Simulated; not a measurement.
# W4B4, a composed functional: a self-consistent calculation at fixed positions

Program: an electronic-structure code (development build), plane waves with its own PAW datasets. The cell matches entry 9008954 of the Crystallography Open Database, at 1.043 times its volume per atom.

## Input

Lengths are in Å, energies in eV and positions fractional. Keys for the starting density, mixing and convergence are left out.

```yaml
crystal:
  lattice:
    - [0.0, 3.158801, 0.0]
    - [3.158801, 0.0, 0.0]
    - [1.579401, 1.579401, -8.58403]
  atoms:
    - { symbol: W, position: [0.197, 0.197, 0.606] }
    - { symbol: W, position: [0.947, 0.447, 0.106] }
    - { symbol: W, position: [0.553, 0.053, 0.894] }
    - { symbol: W, position: [0.803, 0.803, 0.394] }
    - { symbol: B, position: [0.352, 0.352, 0.296] }
    - { symbol: B, position: [0.102, 0.602, 0.796] }
    - { symbol: B, position: [0.398, 0.898, 0.204] }
    - { symbol: B, position: [0.648, 0.648, 0.704] }
kpoints:
  mp_grid: { grid: [4, 4, 1], shift: [0, 0, 0] }
magnetization:
  spin_polarized: false
scf:
  occupations: { method: gaussian, width: 0.0198 }
hamiltonian:
  pseudopotentials: { kind: paw }
  xc:
    exchange: hjs_pbesol
    correlation: pbesol
    exx: { coeff: 0.244, omega: 0.289 }
basis:
  ecutwfc: 420
```

## Result

The hybrid ran on the mesh above. Its free energy and density were then corrected to a 6×6×2 mesh, by adding the change that a PBEsol run showed between the two meshes.

- Free energy: -41776.4784 eV per cell, -5222.0598 eV per atom (its zero depends on the PAW datasets)
- Valence electrons: 68
- k-points at the start of the run: 7
- Spin: not polarised

Electrons near each atom are the smooth valence density's integral over a sphere (radii in Å: W 1.40, B 1.15). The spheres may overlap, only waves up to 11 Å⁻¹ are summed, and the values aren't ionic charges.

| Atom | Electrons |
|---|---|
| W 1 | 12.74 |
| W 2 | 12.74 |
| W 3 | 12.74 |
| W 4 | 12.74 |
| B 5 | 3.43 |
| B 6 | 3.43 |
| B 7 | 3.43 |
| B 8 | 3.43 |

Long-wave Fourier components of the smooth valence density, as its integral over the cell times exp(-iG·r), in electrons:

| h k l | d, Å | Re | Im |
|---|---|---|---|
| 0 0 2 | 4.292 | 2.61 | 0.00 |
| 0 1 0 | 3.107 | 3.25 | -3.25 |
| 1 0 0 | 3.107 | 3.25 | 3.25 |
| 0 1 1 | 3.107 | 3.25 | 3.25 |
| 1 0 1 | 3.107 | 3.25 | -3.25 |
| 0 1 2 | 2.765 | -8.87 | 8.87 |
| 0 1 -1 | 2.765 | -8.86 | -8.86 |
| 1 0 2 | 2.765 | -8.87 | -8.87 |
| 1 0 -1 | 2.765 | -8.86 | 8.86 |
| 0 1 3 | 2.325 | 10.3 | 10.3 |
| 0 1 -2 | 2.325 | 10.3 | -10.3 |
| 1 0 3 | 2.325 | 10.3 | -10.3 |
| 1 0 -2 | 2.325 | 10.3 | 10.3 |
| 1 1 0 | 2.162 | -14.8 | 0.00 |

This state isn't known to be the ground state.
